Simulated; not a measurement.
# Ni2SrSb2, PBE with spin-orbit coupling: a self-consistent calculation at fixed positions

Program: an electronic-structure code (development build), plane waves with its own PAW datasets. The cell matches entry 1538260 of the Crystallography Open Database, at 0.984 times its volume per atom.

## Input

Lengths are in Å, energies in eV and positions fractional. Keys for the starting density, mixing and convergence are left out.

```yaml
crystal:
  lattice:
    - [0.0, 4.396059, 0.0]
    - [4.396059, 0.0, 0.0]
    - [2.198029, 2.198029, -5.310578]
  atoms:
    - { symbol: Ni, position: [0.75, 0.25, 0.5], spin: 2, spin_axis: [0.3572, 0.3572, -0.86302] }
    - { symbol: Ni, position: [0.25, 0.75, 0.5], spin: 2, spin_axis: [0.3572, 0.3572, -0.86302] }
    - { symbol: Sr, position: [0.0, 0.0, 0.0] }
    - { symbol: Sb, position: [0.375, 0.375, 0.25] }
    - { symbol: Sb, position: [0.625, 0.625, 0.75] }
kpoints:
  mp_grid: { grid: [5, 5, 4], shift: [0.0, 0.0, 0.0] }
magnetization:
  noncollinear: true
  spin_orbit: true
scf:
  occupations: { method: fermi_dirac, width: 0.0669 }
hamiltonian:
  pseudopotentials: { kind: paw_fr }
  xc: pbe
basis:
  ecutwfc: 420
```

## Result

- Free energy: -28200.8733 eV per cell, -5640.1747 eV per atom (its zero depends on the PAW datasets)
- Energy extrapolated to zero smearing: -28200.8516 eV per cell
- Valence electrons: 76
- k-points at the start of the run: 33
- Spin: spinor wavefunctions, with every site's spin moment under 0.01 μB

Electrons near each atom are the smooth valence density's integral over a sphere (radii in Å: Ni 1.38, Sr 1.40, Sb 1.40). The spheres may overlap, only waves up to 11 Å⁻¹ are summed, and the values aren't ionic charges.

| Atom | Electrons |
|---|---|
| Ni 1 | 17.66 |
| Ni 2 | 17.66 |
| Sr 3 | 8.07 |
| Sb 4 | 13.38 |
| Sb 5 | 13.38 |

Long-wave Fourier components of the smooth valence density, as the integral over the cell of the density times exp(-iG·r), in electrons:

| h k l | d, Å | Re | Im |
|---|---|---|---|
| 0 0 1 | 5.311 | -25.3 | 0.00 |
| 0 1 0 | 4.062 | -9.24 | 0.00 |
| 1 0 0 | 4.062 | -9.24 | 0.00 |
| 0 1 1 | 4.062 | -9.24 | 0.00 |
| 1 0 1 | 4.062 | -9.24 | 0.00 |
| 1 -1 0 | 3.108 | -4.71 | 0.00 |
| 1 1 1 | 3.108 | -4.71 | 0.00 |
| 0 1 -1 | 2.757 | 15.8 | 0.00 |
| 1 0 -1 | 2.757 | 15.8 | 0.00 |
| 0 1 2 | 2.757 | 15.8 | 0.00 |
| 1 0 2 | 2.757 | 15.8 | 0.00 |
| 1 1 0 | 2.683 | 29.7 | 0.00 |
| 1 -1 1 | 2.683 | 29.7 | 0.00 |
| 1 -1 -1 | 2.683 | 29.7 | 0.00 |

This state isn't known to be the ground state.
